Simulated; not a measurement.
# MnTiCo2, r2SCAN0: a self-consistent calculation at fixed positions

Program: an electronic-structure code (development build), plane waves with its own PAW datasets. The cell is a known structure type with other elements put in, at an estimated volume. It was generated, and needn't be a real material.

## Input

Lengths are in Å, energies in eV and positions fractional. Keys for the starting density, mixing and convergence are left out.

```yaml
crystal:
  lattice:
    - [0.0, 2.870649, 2.870649]
    - [2.870649, 0.0, 2.870649]
    - [2.870649, 2.870649, 0.0]
  atoms:
    - { symbol: Mn, position: [0.0, 0.0, 0.0], spin: 4.5 }
    - { symbol: Ti, position: [0.5, 0.5, 0.5], spin: -1.0 }
    - { symbol: Co, position: [0.25, 0.25, 0.25], spin: -3.0 }
    - { symbol: Co, position: [0.75, 0.75, 0.75], spin: -3.0 }
kpoints:
  mp_grid: { grid: [5, 5, 5], shift: [0, 0, 0] }
magnetization:
  spin_polarized: true
scf:
  occupations: { method: fermi_dirac }
hamiltonian:
  pseudopotentials: { kind: paw }
  xc: r2scan0
basis:
  ecutwfc: 500
```

## Result

- Free energy: -16664.5599 eV per cell, -4166.1400 eV per atom (its zero depends on the PAW datasets)
- Energy extrapolated to zero smearing: -16664.5554 eV per cell
- Valence electrons: 61
- k-points at the start of the run: 10
- Spin: collinear
- Total spin moment of the cell: about 5.0 μB

Electrons near each atom are the smooth valence density's integral over a sphere (radii in Å: Mn 1.40, Ti 1.40, Co 1.39). The spheres may overlap, only waves up to 11 Å⁻¹ are summed, and the values aren't ionic charges. The spin moments are the program's own, from other spheres that don't overlap.

| Atom | Electrons | Spin moment, μB |
|---|---|---|
| Mn 1 | 14.77 | 3.65 |
| Ti 2 | 11.23 | -1.02 |
| Co 3 | 17.07 | 1.66 |
| Co 4 | 17.07 | 1.66 |

Long-wave Fourier components of the smooth valence density, as its integral over the cell times exp(-iG·r), in electrons:

| h k l | d, Å | Re | Im |
|---|---|---|---|
| 0 1 0 | 3.315 | 3.20 | 0.00 |
| 1 0 0 | 3.315 | 3.20 | 0.00 |
| 0 0 1 | 3.315 | 3.20 | 0.00 |
| 1 1 1 | 3.315 | 3.20 | 0.00 |
| 0 1 1 | 2.871 | -7.62 | 0.00 |
| 1 0 1 | 2.871 | -7.62 | 0.00 |
| 1 1 0 | 2.871 | -7.62 | 0.00 |
| 0 1 -1 | 2.030 | 31.8 | 0.00 |
| 1 0 -1 | 2.030 | 31.8 | 0.00 |
| 1 1 2 | 2.030 | 31.8 | 0.00 |
| 1 2 1 | 2.030 | 31.8 | 0.00 |
| 1 -1 0 | 2.030 | 31.8 | 0.00 |
| 2 1 1 | 2.030 | 31.8 | 0.00 |
| 0 2 1 | 1.731 | 2.52 | 0.00 |

This state isn't known to be the ground state.
